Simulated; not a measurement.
# TlCs2F6Bi, PBE: a self-consistent calculation at fixed positions

Program: an electronic-structure code (development build), plane waves with its own PAW datasets. The cell is strained, with displaced atoms. It was generated, and needn't be a real material.

## Input

Lengths are in Å, energies in eV and positions fractional. Keys for the starting density, mixing and convergence are left out.

```yaml
crystal:
  lattice:
    - [-0.013732, 5.004286, 4.909114]
    - [4.903312, 0.013723, 4.881659]
    - [4.965431, 5.038951, -0.048397]
  atoms:
    - { symbol: Tl, position: [0.503551, 0.490376, 0.504946], spin: 0.1 }
    - { symbol: Cs, position: [0.270101, 0.258035, 0.199416], spin: 0.1 }
    - { symbol: Cs, position: [0.768285, 0.735723, 0.763985], spin: 0.1 }
    - { symbol: F, position: [0.771081, 0.183851, 0.245227], spin: 0.1 }
    - { symbol: F, position: [0.229513, 0.776234, 0.242223], spin: 0.1 }
    - { symbol: F, position: [0.254765, 0.731806, 0.798509], spin: 0.1 }
    - { symbol: F, position: [0.750359, 0.258459, 0.78481], spin: 0.1 }
    - { symbol: F, position: [0.220995, 0.236702, 0.781589], spin: 0.1 }
    - { symbol: F, position: [0.748872, 0.746956, 0.256738], spin: 0.1 }
    - { symbol: Bi, position: [0.985899, 0.016662, 0.982205], spin: 0.1 }
kpoints:
  mp_grid: { grid: [3, 3, 3], shift: [0.0, 0.0, 0.5] }
magnetization:
  spin_polarized: true
scf:
  occupations: { method: fermi_dirac, width: 0.0653 }
hamiltonian:
  pseudopotentials: { kind: paw }
  xc: pbe
basis:
  ecutwfc: 420
total_charge: -1.0
```

## Result

- Free energy: -40032.1515 eV per cell, -4003.2151 eV per atom (its zero depends on the PAW datasets)
- Energy extrapolated to zero smearing: -40032.1074 eV per cell
- Valence electrons: 89
- k-points at the start of the run: 14
- Spin: collinear, with every site's spin moment under 0.01 μB

Electrons near each atom are the smooth valence density's integral over a sphere (radii in Å: Tl 1.40, Cs 1.40, F 0.96, Bi 1.40). The spheres may overlap, only waves up to 11 Å⁻¹ are summed, and the values aren't ionic charges.

| Atom | Electrons |
|---|---|
| Tl 1 | 11.22 |
| Cs 2 | 6.70 |
| Cs 3 | 6.70 |
| F 4 | 6.69 |
| F 5 | 6.65 |
| F 6 | 6.67 |
| F 7 | 6.69 |
| F 8 | 6.68 |
| F 9 | 6.66 |
| Bi 10 | 12.74 |

Long-wave Fourier components of the smooth valence density, as its integral over the cell times exp(-iG·r), in electrons:

| h k l | d, Å | Re | Im |
|---|---|---|---|
| 0 0 1 | 5.781 | 8.88 | 1.32 |
| 1 0 0 | 5.728 | 3.99 | 1.35 |
| 1 1 1 | 5.705 | 5.67 | 0.98 |
| 0 1 0 | 5.685 | 3.56 | -1.32 |
| 1 0 1 | 5.014 | 22.8 | -1.14 |
| 0 1 1 | 4.941 | 23.6 | -6.09 |
| 1 1 0 | 4.919 | 23.0 | 1.30 |
| 1 1 2 | 3.537 | 14.3 | 5.02 |
| 0 1 -1 | 3.519 | 12.0 | 1.07 |
| 1 0 -1 | 3.513 | 13.3 | -3.37 |
| 2 1 1 | 3.504 | 12.9 | -0.30 |
| 1 -1 0 | 3.502 | 13.9 | 2.36 |
| 1 2 1 | 3.459 | 13.9 | -6.21 |
| 1 0 2 | 3.030 | -1.77 | 2.01 |

This state isn't known to be the ground state.
